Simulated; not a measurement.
# Tl3Yb, r2SCANh: a self-consistent calculation at fixed positions

Program: an electronic-structure code (development build), plane waves with its own PAW datasets. The cell is a known structure type with other elements put in, at an estimated volume. It was generated, and needn't be a real material.

## Input

Lengths are in Å, energies in eV and positions fractional. Keys for the starting density, mixing and convergence are left out.

```yaml
crystal:
  lattice:
    - [4.686921, 0.0, 0.0]
    - [0.0, 4.686921, 0.0]
    - [0.0, 0.0, 4.686921]
  atoms:
    - { symbol: Tl, position: [0.0, 0.5, 0.5] }
    - { symbol: Tl, position: [0.5, 0.0, 0.5] }
    - { symbol: Tl, position: [0.5, 0.5, 0.0] }
    - { symbol: Yb, position: [0.0, 0.0, 0.0] }
kpoints:
  mp_grid: { grid: [2, 2, 2], shift: [0, 0, 0] }
magnetization:
  spin_polarized: false
scf:
  occupations: { method: fermi_dirac }
hamiltonian:
  pseudopotentials: { kind: paw }
  xc: r2scanh
basis:
  ecutwfc: 500
```

## Result

The hybrid ran on the mesh above. Its free energy and density were then corrected to a 4×4×4 mesh, by adding the change that an r2SCAN run showed between the two meshes.

- Free energy: -48177.4210 eV per cell, -12044.3552 eV per atom (its zero depends on the PAW datasets)
- Valence electrons: 63
- k-points at the start of the run: 4
- Spin: not polarised

Electrons near each atom are the smooth valence density's integral over a sphere (radii in Å: Tl 1.40, Yb 1.40). The spheres may overlap, only waves up to 11 Å⁻¹ are summed, and the values aren't ionic charges.

| Atom | Electrons |
|---|---|
| Tl 1 | 11.36 |
| Tl 2 | 11.36 |
| Tl 3 | 11.36 |
| Yb 4 | 22.05 |

Long-wave Fourier components of the smooth valence density, as its integral over the cell times exp(-iG·r), in electrons:

| h k l | d, Å | Re | Im |
|---|---|---|---|
| 0 0 1 | 4.687 | 10.2 | 0.00 |
| 0 1 0 | 4.687 | 10.2 | 0.00 |
| 1 0 0 | 4.687 | 10.2 | 0.00 |
| 0 1 1 | 3.314 | 9.67 | 0.00 |
| 0 1 -1 | 3.314 | 9.67 | 0.00 |
| 1 0 1 | 3.314 | 9.67 | 0.00 |
| 1 0 -1 | 3.314 | 9.67 | 0.00 |
| 1 1 0 | 3.314 | 9.67 | 0.00 |
| 1 -1 0 | 3.314 | 9.67 | 0.00 |
| 1 1 1 | 2.706 | 33.8 | 0.00 |
| 1 1 -1 | 2.706 | 33.8 | 0.00 |
| 1 -1 1 | 2.706 | 33.8 | 0.00 |
| 1 -1 -1 | 2.706 | 33.8 | 0.00 |
| 0 0 2 | 2.344 | 28.9 | 0.00 |

This state isn't known to be the ground state.
